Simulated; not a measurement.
# Th2Ir4, PBE: a self-consistent calculation at fixed positions

Program: an electronic-structure code (development build), plane waves with its own PAW datasets. The cell is a known structure type with other elements put in, at an estimated volume. It was generated, and needn't be a real material.

## Input

Lengths are in Å, energies in eV and positions fractional. Keys for the starting density, mixing and convergence are left out.

```yaml
crystal:
  lattice:
    - [0.0, 3.854409, 3.854409]
    - [3.854409, 0.0, 3.854409]
    - [3.854409, 3.854409, 0.0]
  atoms:
    - { symbol: Th, position: [0.0, 0.0, 0.0] }
    - { symbol: Th, position: [0.25, 0.25, 0.25] }
    - { symbol: Ir, position: [0.625, 0.625, 0.625] }
    - { symbol: Ir, position: [0.125, 0.625, 0.625] }
    - { symbol: Ir, position: [0.625, 0.625, 0.125] }
    - { symbol: Ir, position: [0.625, 0.125, 0.625] }
kpoints:
  mp_grid: { grid: [4, 4, 4], shift: [0.0, 0.0, 0.0] }
magnetization:
  spin_polarized: false
scf:
  occupations: { method: fermi_dirac, width: 0.0626 }
  lower_state_search: "off"
hamiltonian:
  pseudopotentials: { kind: paw }
  xc: pbe
basis:
  ecutwfc: 420
```

## Result

- Free energy: -74213.4292 eV per cell, -12368.9049 eV per atom (its zero depends on the PAW datasets)
- Energy extrapolated to zero smearing: -74213.3841 eV per cell
- Valence electrons: 92
- k-points at the start of the run: 8
- Spin: not polarised

Electrons near each atom are the smooth valence density's integral over a sphere (radii in Å: Th 1.40, Ir 1.40). The spheres may overlap, only waves up to 11 Å⁻¹ are summed, and the values aren't ionic charges.

| Atom | Electrons |
|---|---|
| Th 1 | 8.68 |
| Th 2 | 8.68 |
| Ir 3 | 16.09 |
| Ir 4 | 16.09 |
| Ir 5 | 16.09 |
| Ir 6 | 16.09 |

Long-wave Fourier components of the smooth valence density, as its integral over the cell times exp(-iG·r), in electrons:

| h k l | d, Å | Re | Im |
|---|---|---|---|
| 0 1 0 | 4.451 | -11.7 | 11.7 |
| 1 0 0 | 4.451 | -11.7 | 11.7 |
| 0 0 1 | 4.451 | -11.7 | 11.7 |
| 1 1 1 | 4.451 | -11.7 | -11.7 |
| 1 -1 0 | 2.725 | 5.97 | 0.00 |
| 0 1 -1 | 2.725 | 5.97 | 0.00 |
| 1 0 -1 | 2.725 | 5.97 | 0.00 |
| 1 2 1 | 2.725 | 5.97 | 0.00 |
| 2 1 1 | 2.725 | 5.97 | 0.00 |
| 1 1 2 | 2.725 | 5.97 | 0.00 |
| 0 2 1 | 2.324 | 12.3 | 12.3 |
| 1 1 -1 | 2.324 | 12.3 | -12.3 |
| 1 2 0 | 2.324 | 12.3 | 12.3 |
| 1 -1 1 | 2.324 | 12.3 | -12.3 |

This state isn't known to be the ground state.
